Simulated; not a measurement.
# Br12Be4, r2SCAN: a self-consistent calculation at fixed positions

Program: an electronic-structure code (development build), plane waves with its own PAW datasets. The cell is a known structure type with other elements put in, at an estimated volume. It was generated, and needn't be a real material.

## Input

Lengths are in Å, energies in eV and positions fractional. Keys for the starting density, mixing and convergence are left out.

```yaml
crystal:
  lattice:
    - [10.817802, 0.0, 0.0]
    - [0.0, 5.762771, 0.0]
    - [0.0, 0.0, 6.245678]
  atoms:
    - { symbol: Br, position: [0.599, 0.25, 0.595] }
    - { symbol: Br, position: [0.901, 0.25, 0.595] }
    - { symbol: Br, position: [0.099, 0.75, 0.405] }
    - { symbol: Br, position: [0.401, 0.75, 0.405] }
    - { symbol: Be, position: [0.25, 0.01634, 0.2555] }
    - { symbol: Be, position: [0.25, 0.48366, 0.2555] }
    - { symbol: Be, position: [0.75, 0.98366, 0.7445] }
    - { symbol: Be, position: [0.75, 0.51634, 0.7445] }
    - { symbol: Br, position: [0.4079, 0.25, 0.0988] }
    - { symbol: Br, position: [0.0921, 0.25, 0.0988] }
    - { symbol: Br, position: [0.9079, 0.75, 0.9012] }
    - { symbol: Br, position: [0.5921, 0.75, 0.9012] }
    - { symbol: Br, position: [0.25, 0.25, 0.5688] }
    - { symbol: Br, position: [0.75, 0.75, 0.4312] }
    - { symbol: Br, position: [0.25, 0.75, 0.9536] }
    - { symbol: Br, position: [0.75, 0.25, 0.0464] }
kpoints:
  mp_grid: { grid: [2, 3, 3], shift: [0.0, 0.0, 0.5] }
magnetization:
  spin_polarized: false
scf:
  occupations: { method: fermi_dirac }
  lower_state_search: "off"
hamiltonian:
  pseudopotentials: { kind: paw }
  xc: r2scan
basis:
  ecutwfc: 500
```

## Result

- Free energy: -33894.9789 eV per cell, -2118.4362 eV per atom (its zero depends on the PAW datasets)
- Energy extrapolated to zero smearing: -33894.6937 eV per cell
- Valence electrons: 92
- k-points at the start of the run: 8
- Spin: not polarised

Electrons near each atom are the smooth valence density's integral over a sphere (radii in Å: Br 1.40, Be 1.31). The spheres may overlap, only waves up to 11 Å⁻¹ are summed, and the values aren't ionic charges.

| Atom | Electrons |
|---|---|
| Br 1 | 6.02 |
| Br 2 | 6.02 |
| Br 3 | 6.02 |
| Br 4 | 6.02 |
| Be 5 | 1.74 |
| Be 6 | 1.74 |
| Be 7 | 1.74 |
| Be 8 | 1.74 |
| Br 9 | 6.05 |
| Br 10 | 6.05 |
| Br 11 | 6.05 |
| Br 12 | 6.05 |
| Br 13 | 6.05 |
| Br 14 | 6.05 |
| Br 15 | 6.02 |
| Br 16 | 6.02 |

Long-wave Fourier components of the smooth valence density, as its integral over the cell times exp(-iG·r), in electrons:

| h k l | d, Å | Re | Im |
|---|---|---|---|
| 0 0 1 | 6.246 | 0.05 | 0.00 |
| 1 0 1 | 5.409 | -11.0 | 0.00 |
| 1 0 -1 | 5.409 | 11.0 | 0.00 |
| 2 0 0 | 5.409 | -10.7 | 0.00 |
| 1 1 0 | 5.086 | 0.23 | 0.00 |
| 1 -1 0 | 5.086 | -0.23 | 0.00 |
| 0 1 1 | 4.235 | 0.42 | 0.00 |
| 0 1 -1 | 4.235 | -0.42 | 0.00 |
| 2 0 1 | 4.089 | 0.75 | 0.00 |
| 2 0 -1 | 4.089 | 0.75 | 0.00 |
| 1 1 1 | 3.944 | 0.11 | 0.00 |
| 1 1 -1 | 3.944 | 0.11 | 0.00 |
| 1 -1 1 | 3.944 | -0.11 | 0.00 |
| 1 -1 -1 | 3.944 | -0.11 | 0.00 |

This state isn't known to be the ground state.
